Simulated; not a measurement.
# Lu2O6B2, r2SCAN: a self-consistent calculation at fixed positions

Program: an electronic-structure code (development build), plane waves with its own PAW datasets. The cell is strained, with displaced atoms. It was generated, and needn't be a real material.

## Input

Lengths are in Å, energies in eV and positions fractional. Keys for the starting density, mixing and convergence are left out.

```yaml
crystal:
  lattice:
    - [2.432091, 4.242735, -0.020798]
    - [-2.509519, 4.287438, -0.049065]
    - [-2.452632, 1.399697, 5.300015]
  atoms:
    - { symbol: Lu, position: [0.015091, 0.007795, 0.988446] }
    - { symbol: Lu, position: [0.498441, 0.043191, 0.47784] }
    - { symbol: O, position: [0.017565, 0.756839, 0.739674] }
    - { symbol: O, position: [0.248587, 0.216168, 0.752682] }
    - { symbol: O, position: [0.572017, 0.457615, 0.765281] }
    - { symbol: O, position: [0.032895, 0.204566, 0.258635] }
    - { symbol: O, position: [0.790911, 0.741131, 0.291976] }
    - { symbol: O, position: [0.523909, 0.441229, 0.250326] }
    - { symbol: B, position: [0.273006, 0.469158, 0.760582] }
    - { symbol: B, position: [0.767777, 0.462156, 0.259039] }
kpoints:
  mp_grid: { grid: [5, 5, 4], shift: [0.5, 0.5, 0.5] }
magnetization:
  spin_polarized: false
scf:
  occupations: { method: fermi_dirac }
  lower_state_search: "off"
hamiltonian:
  pseudopotentials: { kind: paw }
  xc: r2scan
basis:
  ecutwfc: 500
```

## Result

- Free energy: -33227.6217 eV per cell, -3322.7622 eV per atom (its zero depends on the PAW datasets)
- Energy extrapolated to zero smearing: -33227.6217 eV per cell
- Valence electrons: 92
- k-points at the start of the run: 50
- Spin: not polarised

Electrons near each atom are the smooth valence density's integral over a sphere (radii in Å: Lu 1.40, O 0.95, B 1.15). The spheres may overlap, only waves up to 11 Å⁻¹ are summed, and the values aren't ionic charges.

| Atom | Electrons |
|---|---|
| Lu 1 | 23.08 |
| Lu 2 | 23.15 |
| O 3 | 5.99 |
| O 4 | 6.01 |
| O 5 | 5.90 |
| O 6 | 6.05 |
| O 7 | 5.81 |
| O 8 | 6.12 |
| B 9 | 5.62 |
| B 10 | 5.83 |

Long-wave Fourier components of the smooth valence density, as the integral over the cell of the density times exp(-iG·r), in electrons:

| h k l | d, Å | Re | Im |
|---|---|---|---|
| 0 0 1 | 5.325 | -1.36 | -1.23 |
| 0 1 1 | 4.141 | -0.99 | 1.35 |
| 1 1 0 | 4.137 | 1.83 | 2.33 |
| 1 0 0 | 4.102 | 1.73 | -0.75 |
| 0 1 0 | 3.821 | 27.5 | -9.67 |
| 1 0 -1 | 3.744 | 25.5 | -5.87 |
| 1 1 1 | 3.736 | 30.7 | -3.94 |
| 1 1 -1 | 2.939 | 41.2 | -10.5 |
| 1 0 1 | 2.910 | 41.6 | 0.23 |
| 0 1 2 | 2.903 | 41.3 | 4.26 |
| 0 0 2 | 2.663 | 4.73 | 9.96 |
| 0 1 -1 | 2.589 | 1.39 | 3.08 |
| 1 0 -2 | 2.550 | 0.96 | 0.36 |
| 1 1 2 | 2.537 | -0.82 | -1.52 |

This state isn't known to be the ground state.
